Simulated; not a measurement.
# Gd2Be2O8, PBEsol: a self-consistent calculation at fixed positions

Program: an electronic-structure code (development build), plane waves with its own PAW datasets. The cell is a known structure type with other elements put in, then strained and with its atoms displaced. It was generated, and needn't be a real material.

## Input

Lengths are in Å, energies in eV and positions fractional. Keys for the starting density, mixing and convergence are left out.

```yaml
crystal:
  lattice:
    - [-3.595069, 3.607962, 3.128265]
    - [3.670452, -3.592392, 3.196498]
    - [3.581664, 3.578987, -3.110503]
  atoms:
    - { symbol: Gd, position: [0.976551, 0.983633, 0.986906] }
    - { symbol: Gd, position: [0.737119, 0.246482, 0.491775] }
    - { symbol: Be, position: [0.518796, 0.52686, 0.007253] }
    - { symbol: Be, position: [0.218309, 0.770072, 0.481664] }
    - { symbol: O, position: [0.499995, 0.300255, 0.139537] }
    - { symbol: O, position: [0.056879, 0.398142, 0.309906] }
    - { symbol: O, position: [0.161849, 0.325436, 0.802752] }
    - { symbol: O, position: [0.063704, 0.752899, 0.677962] }
    - { symbol: O, position: [0.275221, 0.966334, 0.376638] }
    - { symbol: O, position: [0.654563, 0.475808, 0.817913] }
    - { symbol: O, position: [0.617713, 0.953625, 0.67584] }
    - { symbol: O, position: [0.682885, 0.834341, 0.193863] }
kpoints:
  mp_grid: { grid: [4, 4, 4], shift: [0.0, 0.5, 0.5] }
magnetization:
  spin_polarized: false
scf:
  occupations: { method: fermi_dirac }
  lower_state_search: "off"
hamiltonian:
  pseudopotentials: { kind: paw }
  xc: pbesol
basis:
  ecutwfc: 420
```

## Result

- Free energy: -23109.3890 eV per cell, -1925.7824 eV per atom (its zero depends on the PAW datasets)
- Energy extrapolated to zero smearing: -23108.6808 eV per cell
- Valence electrons: 88
- k-points at the start of the run: 32
- Spin: not polarised

Electrons near each atom are the smooth valence density's integral over a sphere (radii in Å: Gd 1.40, Be 1.31, O 0.95). The spheres may overlap, only waves up to 11 Å⁻¹ are summed, and the values aren't ionic charges.

| Atom | Electrons |
|---|---|
| Gd 1 | 15.68 |
| Gd 2 | 15.78 |
| Be 3 | 4.46 |
| Be 4 | 4.05 |
| O 5 | 5.43 |
| O 6 | 5.43 |
| O 7 | 5.41 |
| O 8 | 5.50 |
| O 9 | 5.62 |
| O 10 | 5.50 |
| O 11 | 5.45 |
| O 12 | 5.56 |

Long-wave Fourier components of the smooth valence density, as its integral over the cell times exp(-iG·r), in electrons:

| h k l | d, Å | Re | Im |
|---|---|---|---|
| 1 -1 0 | 5.114 | 0.36 | -2.42 |
| 0 0 1 | 5.095 | -1.38 | 1.93 |
| 0 1 0 | 4.823 | 12.7 | -12.4 |
| 1 0 0 | 4.759 | 9.06 | 14.0 |
| 0 1 -1 | 4.736 | 7.90 | 10.4 |
| 1 0 -1 | 4.710 | 8.72 | -8.83 |
| 1 -1 -1 | 3.625 | 31.9 | -0.60 |
| 1 -1 1 | 3.593 | 34.0 | 3.26 |
| 1 1 -1 | 3.162 | 4.26 | -0.05 |
| 1 -2 0 | 2.907 | 4.30 | -6.11 |
| 0 1 1 | 2.905 | 0.40 | 3.87 |
| 1 0 1 | 2.883 | 4.02 | -0.08 |
| 1 -2 1 | 2.880 | 0.76 | 0.22 |
| 2 -1 0 | 2.866 | 2.85 | 0.23 |

This state isn't known to be the ground state.
